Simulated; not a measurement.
# TiPtS4Ni2Tl, r2SCAN: a self-consistent calculation at fixed positions

Program: an electronic-structure code (development build), plane waves with its own PAW datasets. The cell is a stack of two films. It was generated, and needn't be a real material.

## Input

Lengths are in Å, energies in eV and positions fractional. Keys for the starting density, mixing and convergence are left out.

```yaml
crystal:
  lattice:
    - [8.005457, -0.169986, -0.178485]
    - [0.760136, 3.591279, 0.022161]
    - [-0.148942, 0.076663, 6.391489]
  atoms:
    - { symbol: Ti, position: [0.200988, 0.147287, 0.142585], spin: 1.0 }
    - { symbol: Pt, position: [0.646991, 0.401596, 0.306835], spin: 0.0 }
    - { symbol: S, position: [0.002214, 0.715771, 0.254948], spin: 0.0 }
    - { symbol: S, position: [0.401772, 0.570295, 0.056827], spin: 0.0 }
    - { symbol: Ni, position: [0.837475, 0.023643, 0.529175], spin: 2.0 }
    - { symbol: Ni, position: [0.962764, 0.42827, 0.792442], spin: 2.0 }
    - { symbol: S, position: [0.712052, 0.580881, 0.701301], spin: 0.0 }
    - { symbol: S, position: [0.111008, 0.844653, 0.61213], spin: 0.0 }
    - { symbol: Tl, position: [0.407965, 0.214171, 0.663949], spin: 0.0 }
kpoints:
  mp_grid: { grid: [3, 5, 3], shift: [0.5, 0.5, 0.0] }
magnetization:
  spin_polarized: true
scf:
  occupations: { method: fermi_dirac }
hamiltonian:
  pseudopotentials: { kind: paw }
  xc: r2scan
basis:
  ecutwfc: 500
```

## Result

- Free energy: -41814.3696 eV per cell, -4646.0411 eV per atom (its zero depends on the PAW datasets)
- Energy extrapolated to zero smearing: -41814.2724 eV per cell
- Valence electrons: 103
- k-points at the start of the run: 23
- Spin: collinear
- Total spin moment of the cell: about 1.0 μB

Electrons near each atom are the smooth valence density's integral over a sphere (radii in Å: Ti 1.40, Pt 1.40, S 1.32, Ni 1.38, Tl 1.40). The spheres may overlap, only waves up to 11 Å⁻¹ are summed, and the values aren't ionic charges. The spin moments are the program's own, from other spheres that don't overlap.

| Atom | Electrons | Spin moment, μB |
|---|---|---|
| Ti 1 | 10.61 | 0.71 |
| Pt 2 | 16.87 | 0.13 |
| S 3 | 5.30 | -0.08 |
| S 4 | 5.39 | -0.05 |
| Ni 5 | 17.95 | 0.79 |
| Ni 6 | 17.67 | -0.69 |
| S 7 | 5.51 | 0.03 |
| S 8 | 5.35 | -0.10 |
| Tl 9 | 11.23 | 0.00 |

Long-wave Fourier components of the smooth valence density, as its integral over the cell times exp(-iG·r), in electrons:

| h k l | d, Å | Re | Im |
|---|---|---|---|
| 1 0 0 | 7.860 | 12.9 | 13.8 |
| 0 0 1 | 6.385 | -17.5 | 6.78 |
| 1 0 -1 | 5.080 | -0.02 | -34.7 |
| 1 0 1 | 4.841 | -1.22 | -7.36 |
| 2 0 0 | 3.930 | 1.80 | 8.53 |
| 0 1 0 | 3.606 | -7.09 | -21.2 |
| 1 1 0 | 3.538 | 4.31 | -1.18 |
| 2 0 -1 | 3.423 | 31.4 | -23.8 |
| 2 0 1 | 3.276 | -17.9 | 8.24 |
| 0 0 2 | 3.193 | -15.4 | -10.5 |
| 0 1 1 | 3.170 | -12.6 | -1.16 |
| 0 1 -1 | 3.111 | -16.1 | 4.43 |
| 1 1 -1 | 3.095 | -13.8 | 2.02 |
| 1 1 1 | 3.094 | -15.2 | -36.3 |

This state isn't known to be the ground state.
